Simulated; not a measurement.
# TiO3La, PBE +U: a self-consistent calculation at fixed positions

Program: an electronic-structure code (development build), plane waves with its own PAW datasets. The cell is a known structure type with other elements put in, at an estimated volume. It was generated, and needn't be a real material.

## Input

Lengths are in Å, energies in eV and positions fractional. Keys for the starting density, mixing and convergence are left out.

```yaml
crystal:
  lattice:
    - [4.12476637, 0.0, 0.0]
    - [0.0, 4.12476637, 0.0]
    - [0.0, 0.0, 4.12476637]
  atoms:
    - { symbol: Ti, position: [0.0, 0.0, 0.0], spin: 1.0 }
    - { symbol: O, position: [0.5, 0.0, 0.0] }
    - { symbol: O, position: [0.0, 0.5, 0.0] }
    - { symbol: O, position: [0.0, 0.0, 0.5] }
    - { symbol: La, position: [0.5, 0.5, 0.5] }
kpoints:
  mp_grid: { grid: [5, 5, 5], shift: [0.5, 0.5, 0.5] }
magnetization:
  spin_polarized: true
scf:
  occupations: { method: fermi_dirac }
hamiltonian:
  pseudopotentials: { kind: paw }
  xc: pbe
  hubbard:
    projectors: all-electron-ortho-atomic
    sites: [{ species: Ti, l: d, u_eff: 3.32 }]
basis:
  ecutwfc: 420
```

## Result

- Free energy: -10457.3367 eV per cell, -2091.4673 eV per atom (its zero depends on the PAW datasets)
- Energy extrapolated to zero smearing: -10457.3177 eV per cell
- Valence electrons: 41
- k-points at the start of the run: 63 (the crystal's symmetry wasn't imposed)
- Spin: collinear
- Total spin moment of the cell: about 0.9 μB

Electrons near each atom are the smooth valence density's integral over a sphere (radii in Å: Ti 1.40, O 0.95, La 1.40). The spheres may overlap, only waves up to 11 Å⁻¹ are summed, and the values aren't ionic charges. The spin moments are the program's own, from other spheres that don't overlap.

| Atom | Electrons | Spin moment, μB |
|---|---|---|
| Ti 1 | 11.36 | 0.66 |
| O 2 | 5.67 | -0.01 |
| O 3 | 5.67 | -0.01 |
| O 4 | 5.67 | -0.01 |
| La 5 | 8.00 | 0.05 |

Eigenvalues of the Hubbard occupation matrices (spin up; spin down):

- Ti 1 3d: 0.12 0.12 0.23 0.23 0.91; 0.08 0.10 0.10 0.21 0.21

Long-wave Fourier components of the smooth valence density, as the integral over the cell of the density times exp(-iG·r), in electrons:

| h k l | d, Å | Re | Im |
|---|---|---|---|
| 0 0 1 | 4.125 | 8.04 | 0.00 |
| 0 1 0 | 4.125 | 8.04 | 0.00 |
| 1 0 0 | 4.125 | 8.04 | 0.00 |
| 0 1 1 | 2.917 | 6.32 | 0.00 |
| 0 1 -1 | 2.917 | 6.46 | 0.00 |
| 1 0 1 | 2.917 | 6.32 | 0.00 |
| 1 0 -1 | 2.917 | 6.46 | 0.00 |
| 1 1 0 | 2.917 | 6.32 | 0.00 |
| 1 -1 0 | 2.917 | 6.46 | 0.00 |
| 1 1 1 | 2.381 | -7.97 | 0.00 |
| 1 1 -1 | 2.381 | -7.83 | 0.00 |
| 1 -1 1 | 2.381 | -7.83 | 0.00 |
| 1 -1 -1 | 2.381 | -7.83 | 0.00 |
| 0 0 2 | 2.062 | 16.1 | 0.00 |

This state isn't known to be the ground state.
